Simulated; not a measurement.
# Ce3Tl, PBE +U: a self-consistent calculation at fixed positions

Program: an electronic-structure code (development build), plane waves with its own PAW datasets. The cell is strained, with displaced atoms. It was generated, and needn't be a real material.

## Input

Lengths are in Å, energies in eV and positions fractional. Keys for the starting density, mixing and convergence are left out.

```yaml
crystal:
  lattice:
    - [5.098153, -0.005917, 0.004844]
    - [-0.005917, 5.098948, 0.003876]
    - [0.004844, 0.003876, 5.093087]
  atoms:
    - { symbol: Ce, position: [0.953126, 0.545985, 0.520392] }
    - { symbol: Ce, position: [0.50674, 0.97213, 0.503123] }
    - { symbol: Ce, position: [0.4772, 0.507522, 0.015541] }
    - { symbol: Tl, position: [0.017408, 0.003897, 0.965008] }
kpoints:
  mp_grid: { grid: [4, 4, 4], shift: [0.5, 0.5, 0.5] }
magnetization:
  spin_polarized: true
scf:
  occupations: { method: gaussian, width: 0.0678 }
hamiltonian:
  pseudopotentials: { kind: paw }
  xc: pbe
  hubbard:
    projectors: all-electron-ortho-atomic
    sites: [{ species: Ce, l: f, u_eff: 2.97 }]
basis:
  ecutwfc: 420
```

## Result

- Free energy: -31169.5917 eV per cell, -7792.3979 eV per atom (its zero depends on the PAW datasets)
- Energy extrapolated to zero smearing: -31169.5853 eV per cell
- Valence electrons: 49
- k-points at the start of the run: 32
- Spin: collinear
- Total spin moment of the cell: about 4.5 μB

Electrons near each atom are the smooth valence density's integral over a sphere (radii in Å: Ce 1.40, Tl 1.40). The spheres may overlap, only waves up to 11 Å⁻¹ are summed, and the values aren't ionic charges. The spin moments are the program's own, from other spheres that don't overlap.

| Atom | Electrons | Spin moment, μB |
|---|---|---|
| Ce 1 | 9.40 | 1.21 |
| Ce 2 | 9.40 | 1.23 |
| Ce 3 | 9.36 | 1.28 |
| Tl 4 | 11.35 | -0.02 |

Long-wave Fourier components of the smooth valence density, as the integral over the cell of the density times exp(-iG·r), in electrons:

| h k l | d, Å | Re | Im |
|---|---|---|---|
| 0 1 0 | 5.099 | 2.19 | 4.00 |
| 1 0 0 | 5.098 | 1.63 | 0.47 |
| 0 0 1 | 5.093 | 1.75 | 2.68 |
| 1 -1 0 | 3.609 | 3.36 | -1.55 |
| 1 0 1 | 3.607 | 2.39 | -0.73 |
| 0 1 1 | 3.606 | 1.82 | -0.89 |
| 1 1 0 | 3.601 | 2.28 | -1.38 |
| 0 1 -1 | 3.601 | 2.18 | -4.42 |
| 1 0 -1 | 3.600 | 2.63 | -6.65 |
| 1 -1 1 | 2.945 | 19.2 | 2.21 |
| 1 -1 -1 | 2.945 | 18.2 | 1.23 |
| 1 1 1 | 2.944 | 19.8 | 0.54 |
| 1 1 -1 | 2.937 | 19.3 | -0.23 |
| 0 2 0 | 2.550 | 14.8 | -1.35 |

This state isn't known to be the ground state. An open f shell has many self-consistent states, and a run often ends in a higher one.
